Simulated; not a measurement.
# C2SF6, PBEsol: a self-consistent calculation at fixed positions

Program: an electronic-structure code (development build), plane waves with its own PAW datasets. The system is an isolated atom, molecule or cluster in a periodic box.

## Input

Lengths are in Å, energies in eV and positions fractional. Keys for the starting density, mixing and convergence are left out.

```yaml
crystal:
  lattice:
    - [11.248254, 0.0, 0.0]
    - [0.0, 11.355916, 0.0]
    - [0.0, 0.0, 11.789451]
  atoms:
    - { symbol: C, position: [0.449777004, 0.450511326, 0.401693155] }
    - { symbol: S, position: [0.527248764, 0.431868987, 0.53732614] }
    - { symbol: C, position: [0.564492527, 0.583304913, 0.557069032] }
    - { symbol: F, position: [0.430180396, 0.34474472, 0.355625738] }
    - { symbol: F, position: [0.516996945, 0.513953198, 0.332067387] }
    - { symbol: F, position: [0.348044423, 0.506323806, 0.417903253] }
    - { symbol: F, position: [0.651955577, 0.611006949, 0.485425001] }
    - { symbol: F, position: [0.605113898, 0.602334338, 0.667932613] }
    - { symbol: F, position: [0.479457681, 0.65525528, 0.534335751] }
kpoints:
  mp_grid: { grid: [1, 1, 1], shift: [0.0, 0.0, 0.0] }
magnetization:
  spin_polarized: false
scf:
  occupations: { method: fermi_dirac }
  lower_state_search: "off"
hamiltonian:
  pseudopotentials: { kind: paw }
  xc: pbesol
basis:
  ecutwfc: 420
```

## Result

- Free energy: -6177.3723 eV per cell, -686.3747 eV per atom (its zero depends on the PAW datasets)
- Energy extrapolated to zero smearing: -6177.3723 eV per cell
- Valence electrons: 56
- k-points at the start of the run: 1
- Spin: not polarised

Electrons near each atom are the smooth valence density's integral over a sphere (radii in Å: C 1.06, S 1.32, F 0.96). The spheres may overlap, only waves up to 11 Å⁻¹ are summed, and the values aren't ionic charges.

| Atom | Electrons |
|---|---|
| C 1 | 5.77 |
| S 2 | 5.72 |
| C 3 | 5.73 |
| F 4 | 6.85 |
| F 5 | 6.87 |
| F 6 | 6.87 |
| F 7 | 6.86 |
| F 8 | 6.78 |
| F 9 | 6.91 |

Long-wave Fourier components of the smooth valence density, as its integral over the cell times exp(-iG·r), in electrons:

| h k l | d, Å | Re | Im |
|---|---|---|---|
| 0 0 1 | 11.790 | -42.7 | -7.51 |
| 0 1 0 | 11.356 | -44.1 | 7.84 |
| 1 0 0 | 11.248 | -45.7 | 2.45 |
| 0 1 1 | 8.179 | 24.6 | -0.64 |
| 0 1 -1 | 8.179 | 42.2 | -14.4 |
| 1 0 1 | 8.138 | 25.8 | 4.65 |
| 1 0 -1 | 8.138 | 42.9 | -8.23 |
| 1 1 0 | 7.992 | 27.5 | -7.03 |
| 1 -1 0 | 7.992 | 43.9 | 3.71 |
| 1 1 1 | 6.615 | -6.35 | 0.60 |
| 1 1 -1 | 6.615 | -35.1 | 12.0 |
| 1 -1 1 | 6.615 | -33.1 | -10.3 |
| 1 -1 -1 | 6.615 | -31.4 | 1.63 |
| 0 0 2 | 5.895 | 15.1 | 9.16 |

This state isn't known to be the ground state.
